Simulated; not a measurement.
# Cu6Se4, a composed functional: a self-consistent calculation at fixed positions

Program: an electronic-structure code (development build), plane waves with its own PAW datasets. The cell is strained, with displaced atoms. It was generated, and needn't be a real material.

## Input

Lengths are in Å, energies in eV and positions fractional. Keys for the starting density, mixing and convergence are left out.

```yaml
crystal:
  lattice:
    - [6.330329, -0.008608, 0.158119]
    - [-0.008608, 6.642061, -0.11343]
    - [0.105668, -0.075803, 4.38536]
  atoms:
    - { symbol: Cu, position: [0.995245, 3.9e-05, 0.997069] }
    - { symbol: Cu, position: [0.495036, 0.486114, 0.015854] }
    - { symbol: Cu, position: [0.637797, 0.846419, 0.22265] }
    - { symbol: Cu, position: [0.861318, 0.355411, 0.751343] }
    - { symbol: Cu, position: [0.362139, 0.131641, 0.224442] }
    - { symbol: Cu, position: [0.180312, 0.644375, 0.81666] }
    - { symbol: Se, position: [0.276514, 0.768692, 0.283086] }
    - { symbol: Se, position: [0.772992, 0.706208, 0.74356] }
    - { symbol: Se, position: [0.7233, 0.221806, 0.298157] }
    - { symbol: Se, position: [0.222721, 0.271349, 0.743156] }
kpoints:
  mp_grid: { grid: [2, 2, 3], shift: [0, 0, 0] }
magnetization:
  spin_polarized: false
scf:
  occupations: { method: fermi_dirac, width: 0.0891 }
hamiltonian:
  pseudopotentials: { kind: paw }
  xc: { preset: r2scan0, exx: 0.371 }
basis:
  ecutwfc: 500
```

## Result

The hybrid ran on the mesh above. Its free energy and density were then corrected to a 3×3×4 mesh, by adding the change that an r2SCAN run showed between the two meshes.

- Free energy: -61678.6173 eV per cell, -6167.8617 eV per atom (its zero depends on the PAW datasets)
- Valence electrons: 178
- k-points at the start of the run: 8
- Spin: not polarised

Electrons near each atom are the smooth valence density's integral over a sphere (radii in Å: Cu 1.40, Se 1.40). The spheres may overlap, only waves up to 11 Å⁻¹ are summed, and the values aren't ionic charges.

| Atom | Electrons |
|---|---|
| Cu 1 | 18.40 |
| Cu 2 | 18.55 |
| Cu 3 | 18.69 |
| Cu 4 | 18.70 |
| Cu 5 | 18.64 |
| Cu 6 | 18.64 |
| Se 7 | 15.18 |
| Se 8 | 15.09 |
| Se 9 | 15.12 |
| Se 10 | 15.17 |

Long-wave Fourier components of the smooth valence density, as its integral over the cell times exp(-iG·r), in electrons:

| h k l | d, Å | Re | Im |
|---|---|---|---|
| 0 1 0 | 6.639 | -1.30 | -0.33 |
| 1 0 0 | 6.325 | -4.31 | -2.45 |
| 1 -1 0 | 4.582 | 4.98 | 2.87 |
| 1 1 0 | 4.576 | 9.77 | -2.75 |
| 0 0 1 | 4.379 | 37.8 | -1.46 |
| 0 1 -1 | 3.715 | -4.43 | 49.8 |
| 1 0 1 | 3.686 | 0.92 | 39.4 |
| 0 1 1 | 3.599 | 1.60 | -39.1 |
| 1 0 -1 | 3.521 | -0.20 | -52.0 |
| 0 2 0 | 3.320 | -26.8 | -2.61 |
| 1 -1 1 | 3.264 | 27.6 | 8.98 |
| 1 1 1 | 3.183 | 26.2 | 1.26 |
| 2 0 0 | 3.162 | -29.7 | 4.50 |
| 1 1 -1 | 3.146 | 20.1 | 12.2 |

This state isn't known to be the ground state.
